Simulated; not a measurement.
# VCl2, PBE0: a self-consistent calculation at fixed positions

Program: an electronic-structure code (development build), plane waves with its own PAW datasets. The cell is strained, with displaced atoms. It was generated, and needn't be a real material.

## Input

Lengths are in Å, energies in eV and positions fractional. Keys for the starting density, mixing and convergence are left out.

```yaml
crystal:
  lattice:
    - [1.756406, 3.016107, -0.006023]
    - [-1.750243, 3.012549, -0.016299]
    - [0.016641, -0.020871, 5.667355]
  atoms:
    - { symbol: V, position: [0.037879, 0.004315, 0.015111], spin: 2.0 }
    - { symbol: Cl, position: [0.333775, 0.358199, 0.238271] }
    - { symbol: Cl, position: [0.637512, 0.70782, 0.758786] }
kpoints:
  mp_grid: { grid: [6, 6, 3], shift: [0, 0, 0] }
magnetization:
  spin_polarized: true
scf:
  occupations: { method: fermi_dirac }
hamiltonian:
  pseudopotentials: { kind: paw }
  xc: pbe0
basis:
  ecutwfc: 420
```

## Result

- Free energy: -5076.9743 eV per cell, -1692.3248 eV per atom (its zero depends on the PAW datasets)
- Energy extrapolated to zero smearing: -5076.9743 eV per cell
- Valence electrons: 27
- k-points at the start of the run: 56
- Spin: collinear
- Total spin moment of the cell: about 3.0 μB

Electrons near each atom are the smooth valence density's integral over a sphere (radii in Å: V 1.40, Cl 1.28). The spheres may overlap, only waves up to 11 Å⁻¹ are summed, and the values aren't ionic charges. The spin moments are the program's own, from other spheres that don't overlap.

| Atom | Electrons | Spin moment, μB |
|---|---|---|
| V 1 | 12.21 | 2.38 |
| Cl 2 | 6.39 | 0.02 |
| Cl 3 | 6.33 | 0.01 |

Long-wave Fourier components of the smooth valence density, as the integral over the cell of the density times exp(-iG·r), in electrons:

| h k l | d, Å | Re | Im |
|---|---|---|---|
| 0 0 1 | 5.667 | 11.8 | -1.02 |
| 1 0 0 | 3.034 | 4.06 | -2.39 |
| 0 1 0 | 3.028 | 5.25 | 0.45 |
| 1 1 0 | 3.014 | 4.85 | -1.82 |
| 0 0 2 | 2.834 | 1.57 | -1.67 |
| 0 1 -1 | 2.681 | 12.6 | -0.55 |
| 1 0 1 | 2.676 | 2.26 | -3.07 |
| 1 0 -1 | 2.673 | 12.1 | -0.73 |
| 1 1 -1 | 2.669 | 2.26 | -0.64 |
| 0 1 1 | 2.661 | 2.37 | 0.14 |
| 1 1 1 | 2.653 | 12.0 | -3.24 |
| 0 1 -2 | 2.078 | 7.84 | 0.58 |
| 1 0 2 | 2.072 | 6.90 | -2.39 |
| 1 1 -2 | 2.072 | 7.05 | -0.60 |

This state isn't known to be the ground state.
